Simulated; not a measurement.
# Cu2CaS2, PBE: a self-consistent calculation at fixed positions

Program: an electronic-structure code (development build), plane waves with its own PAW datasets. The cell is strained, with displaced atoms. It was generated, and needn't be a real material.

## Input

Lengths are in Å, energies in eV and positions fractional. Keys for the starting density, mixing and convergence are left out.

```yaml
crystal:
  lattice:
    - [1.982342, 3.443627, 0.000533]
    - [-1.985038, 3.445184, 0.008988]
    - [-0.013998, 0.0091, 6.560422]
  atoms:
    - { symbol: Cu, position: [0.350634, 0.328559, 0.378364] }
    - { symbol: Cu, position: [0.655112, 0.669779, 0.620507] }
    - { symbol: Ca, position: [0.006708, 0.002184, 0.995073] }
    - { symbol: S, position: [0.316458, 0.349979, 0.729028] }
    - { symbol: S, position: [0.681302, 0.679726, 0.255213] }
kpoints:
  mp_grid: { grid: [5, 5, 3], shift: [0.5, 0.5, 0.0] }
magnetization:
  spin_polarized: false
scf:
  occupations: { method: fermi_dirac }
  lower_state_search: "off"
hamiltonian:
  pseudopotentials: { kind: paw }
  xc: pbe
basis:
  ecutwfc: 420
```

## Result

- Free energy: -16875.9737 eV per cell, -3375.1947 eV per atom (its zero depends on the PAW datasets)
- Energy extrapolated to zero smearing: -16875.9736 eV per cell
- Valence electrons: 60
- k-points at the start of the run: 38
- Spin: not polarised

Electrons near each atom are the smooth valence density's integral over a sphere (radii in Å: Cu 1.40, Ca 1.40, S 1.32). The spheres may overlap, only waves up to 11 Å⁻¹ are summed, and the values aren't ionic charges.

| Atom | Electrons |
|---|---|
| Cu 1 | 18.60 |
| Cu 2 | 18.59 |
| Ca 3 | 8.46 |
| S 4 | 5.49 |
| S 5 | 5.47 |

Long-wave Fourier components of the smooth valence density, as its integral over the cell times exp(-iG·r), in electrons:

| h k l | d, Å | Re | Im |
|---|---|---|---|
| 0 0 1 | 6.560 | -18.1 | 0.13 |
| 1 1 0 | 3.444 | -11.1 | 0.14 |
| 0 1 0 | 3.439 | -11.8 | 0.16 |
| 1 0 0 | 3.437 | -14.2 | 0.04 |
| 0 0 2 | 3.280 | 1.50 | -0.21 |
| 1 1 1 | 3.053 | 29.0 | -0.24 |
| 0 1 1 | 3.052 | 2.92 | -0.17 |
| 1 0 -1 | 3.047 | 29.7 | -0.83 |
| 1 1 -1 | 3.046 | 1.47 | -0.98 |
| 1 0 1 | 3.042 | 6.44 | 0.29 |
| 0 1 -1 | 3.040 | 29.2 | 0.45 |
| 0 1 2 | 2.380 | 27.7 | 0.49 |
| 1 1 2 | 2.379 | -17.0 | 0.19 |
| 1 0 -2 | 2.376 | -15.6 | -0.08 |

This state isn't known to be the ground state.
